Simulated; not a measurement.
# LiCl2, PBE: a self-consistent calculation at fixed positions

Program: an electronic-structure code (development build), plane waves with its own PAW datasets. The cell is a known structure type with other elements put in, at an estimated volume. It was generated, and needn't be a real material.

## Input

Lengths are in Å, energies in eV and positions fractional. Keys for the starting density, mixing and convergence are left out.

```yaml
crystal:
  lattice:
    - [3.621738, 0.0, 0.0]
    - [-1.810869, 3.136517, 0.0]
    - [0.0, -2.091008, 5.721806]
  atoms:
    - { symbol: Li, position: [0.0, 0.0, 0.0] }
    - { symbol: Cl, position: [0.25, 0.5, 0.75] }
    - { symbol: Cl, position: [0.75, 0.5, 0.25] }
kpoints:
  mp_grid: { grid: [6, 6, 3], shift: [0.0, 0.5, 0.5] }
magnetization:
  spin_polarized: false
scf:
  occupations: { method: fermi_dirac }
  lower_state_search: "off"
hamiltonian:
  pseudopotentials: { kind: paw }
  xc: pbe
basis:
  ecutwfc: 420
```

## Result

- Free energy: -2366.3060 eV per cell, -788.7687 eV per atom (its zero depends on the PAW datasets)
- Energy extrapolated to zero smearing: -2366.2259 eV per cell
- Valence electrons: 17
- k-points at the start of the run: 33
- Spin: not polarised

Electrons near each atom are the smooth valence density's integral over a sphere (radii in Å: Li 1.40, Cl 1.28). The spheres may overlap, only waves up to 11 Å⁻¹ are summed, and the values aren't ionic charges.

| Atom | Electrons |
|---|---|
| Li 1 | 2.72 |
| Cl 2 | 6.04 |
| Cl 3 | 6.04 |

Long-wave Fourier components of the smooth valence density, as its integral over the cell times exp(-iG·r), in electrons:

| h k l | d, Å | Re | Im |
|---|---|---|---|
| 0 0 1 | 5.722 | 2.41 | 0.00 |
| 0 1 -1 | 3.085 | 1.82 | 0.00 |
| 1 0 0 | 3.085 | 1.82 | 0.00 |
| 1 -1 0 | 3.085 | 1.82 | 0.00 |
| 1 0 -1 | 2.946 | -4.93 | 0.00 |
| 1 -1 1 | 2.946 | -4.93 | 0.00 |
| 0 1 0 | 2.946 | -4.92 | 0.00 |
| 0 0 2 | 2.861 | -4.68 | 0.00 |
| 0 1 -2 | 2.532 | 6.85 | 0.00 |
| 1 0 1 | 2.532 | 6.85 | 0.00 |
| 1 -1 -1 | 2.532 | 6.85 | 0.00 |
| 1 0 -2 | 2.316 | 1.53 | 0.00 |
| 1 -1 2 | 2.316 | 1.53 | 0.00 |
| 0 1 1 | 2.316 | 1.53 | 0.00 |

This state isn't known to be the ground state.
